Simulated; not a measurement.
# EuO2Pr, a composed functional +U: a self-consistent calculation at fixed positions

Program: an electronic-structure code (development build), plane waves with its own PAW datasets. The cell is a known structure type with other elements put in, then strained and with its atoms displaced. It was generated, and needn't be a real material.

## Input

Lengths are in Å, energies in eV and positions fractional. Keys for the starting density, mixing and convergence are left out.

```yaml
crystal:
  lattice:
    - [1.812248, 3.122785, 0.065864]
    - [-1.685383, 3.049539, 0.068602]
    - [-0.046963, -1.924849, 6.177735]
  atoms:
    - { symbol: Eu, position: [0.065615, 0.033643, 0.030614] }
    - { symbol: O, position: [0.204505, 0.216524, 0.665151] }
    - { symbol: O, position: [0.773254, 0.805443, 0.321138] }
    - { symbol: Pr, position: [0.547057, 0.491676, 0.456767] }
kpoints:
  mp_grid: { grid: [6, 6, 3], shift: [0.0, 0.0, 0.0] }
magnetization:
  spin_polarized: false
scf:
  occupations: { method: fermi_dirac }
hamiltonian:
  pseudopotentials: { kind: paw }
  xc: { exchange: { slater: 0.13, rpw86: 0.87 }, correlation: pbe }
  hubbard:
    projectors: all-electron-ortho-atomic
    sites:
      - { species: Eu, l: f, u_eff: 3.84 }
      - { species: Pr, l: f, u_eff: 6.05 }
basis:
  ecutwfc: 420
```

## Result

- Free energy: -16872.1535 eV per cell, -4218.0384 eV per atom (its zero depends on the PAW datasets)
- Energy extrapolated to zero smearing: -16872.1034 eV per cell
- Valence electrons: 42
- k-points at the start of the run: 56
- Spin: not polarised

Electrons near each atom are the smooth valence density's integral over a sphere (radii in Å: Eu 1.40, O 0.95, Pr 1.40). The spheres may overlap, only waves up to 11 Å⁻¹ are summed, and the values aren't ionic charges.

| Atom | Electrons |
|---|---|
| Eu 1 | 14.78 |
| O 2 | 5.63 |
| O 3 | 5.82 |
| Pr 4 | 10.85 |

Eigenvalues of the Hubbard occupation matrices (for one spin):

- Eu 1 4f: 0.01 0.01 0.01 0.21 1.00 1.00 1.00
- Pr 4 4f: 0.01 0.01 0.02 0.03 0.03 0.04 0.98

Long-wave Fourier components of the smooth valence density, as its integral over the cell times exp(-iG·r), in electrons:

| h k l | d, Å | Re | Im |
|---|---|---|---|
| 0 0 1 | 6.218 | -1.13 | -5.75 |
| 0 0 2 | 3.109 | 9.23 | -1.27 |
| 1 0 0 | 3.064 | 5.25 | -2.14 |
| 1 1 -1 | 3.020 | 3.68 | -1.10 |
| 1 1 0 | 2.965 | 5.16 | -6.83 |
| 0 1 0 | 2.961 | 6.09 | -2.51 |
| 1 0 -1 | 2.922 | 5.09 | -5.28 |
| 0 1 -1 | 2.826 | 5.59 | -0.43 |
| 1 0 1 | 2.603 | 17.5 | -4.12 |
| 0 1 1 | 2.543 | 17.2 | -1.99 |
| 1 1 -2 | 2.522 | 17.8 | -5.43 |
| 1 1 1 | 2.428 | 7.79 | -5.45 |
| 1 0 -2 | 2.361 | 10.2 | 2.42 |
| 0 1 -2 | 2.306 | 8.67 | 2.12 |

This state isn't known to be the ground state.
